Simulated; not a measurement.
# Rh4La2, PBEsol with spin-orbit coupling: a self-consistent calculation at fixed positions

Program: an electronic-structure code (development build), plane waves with its own PAW datasets. The cell is a known structure type with other elements put in, then strained and with its atoms displaced. It was generated, and needn't be a real material.

## Input

Lengths are in Å, energies in eV and positions fractional. Keys for the starting density, mixing and convergence are left out.

```yaml
crystal:
  lattice:
    - [-0.059085, 3.889848, 4.134431]
    - [3.706161, -0.044858, 4.120204]
    - [3.575873, 3.745333, 0.085431]
  atoms:
    - { symbol: Rh, position: [0.682745, 0.605824, 0.641349] }
    - { symbol: Rh, position: [0.110914, 0.676563, 0.600722] }
    - { symbol: Rh, position: [0.658884, 0.596546, 0.104187] }
    - { symbol: Rh, position: [0.616927, 0.106945, 0.624143] }
    - { symbol: La, position: [0.924472, 0.032946, 0.039525] }
    - { symbol: La, position: [0.233515, 0.262638, 0.287155] }
kpoints:
  mp_grid: { grid: [4, 4, 4], shift: [0.0, 0.0, 0.5] }
magnetization:
  noncollinear: true
  spin_orbit: true
scf:
  occupations: { method: gaussian, width: 0.048 }
hamiltonian:
  pseudopotentials: { kind: paw_fr }
  xc: pbesol
basis:
  ecutwfc: 420
```

## Result

- Free energy: -37697.4003 eV per cell, -6282.9000 eV per atom (its zero depends on the PAW datasets)
- Energy extrapolated to zero smearing: -37697.3989 eV per cell
- Valence electrons: 90
- k-points at the start of the run: 32
- Spin: spinor wavefunctions, with every site's spin moment under 0.01 μB

Electrons near each atom are the smooth valence density's integral over a sphere (radii in Å: Rh 1.40, La 1.40). The spheres may overlap, only waves up to 11 Å⁻¹ are summed, and the values aren't ionic charges.

| Atom | Electrons |
|---|---|
| Rh 1 | 16.54 |
| Rh 2 | 16.34 |
| Rh 3 | 16.46 |
| Rh 4 | 16.39 |
| La 5 | 8.49 |
| La 6 | 8.37 |

Long-wave Fourier components of the smooth valence density, as the integral over the cell of the density times exp(-iG·r), in electrons:

| h k l | d, Å | Re | Im |
|---|---|---|---|
| 1 0 0 | 4.536 | -5.95 | 20.9 |
| 0 1 0 | 4.519 | -11.4 | 11.9 |
| 1 1 1 | 4.432 | -6.56 | -18.0 |
| 0 0 1 | 4.309 | -13.5 | 11.7 |
| 1 1 0 | 4.083 | -2.87 | 1.35 |
| 1 0 1 | 3.835 | -7.04 | 3.00 |
| 0 1 1 | 3.667 | -7.39 | -1.23 |
| 2 1 1 | 2.832 | 8.83 | 8.99 |
| 0 1 -1 | 2.760 | 5.42 | -3.22 |
| 1 2 1 | 2.755 | 5.98 | -3.43 |
| 1 -1 0 | 2.720 | 4.66 | -8.88 |
| 1 0 -1 | 2.702 | 5.69 | 5.11 |
| 1 1 2 | 2.586 | 6.42 | 2.23 |
| 2 2 1 | 2.440 | 8.98 | -16.2 |

This state isn't known to be the ground state.
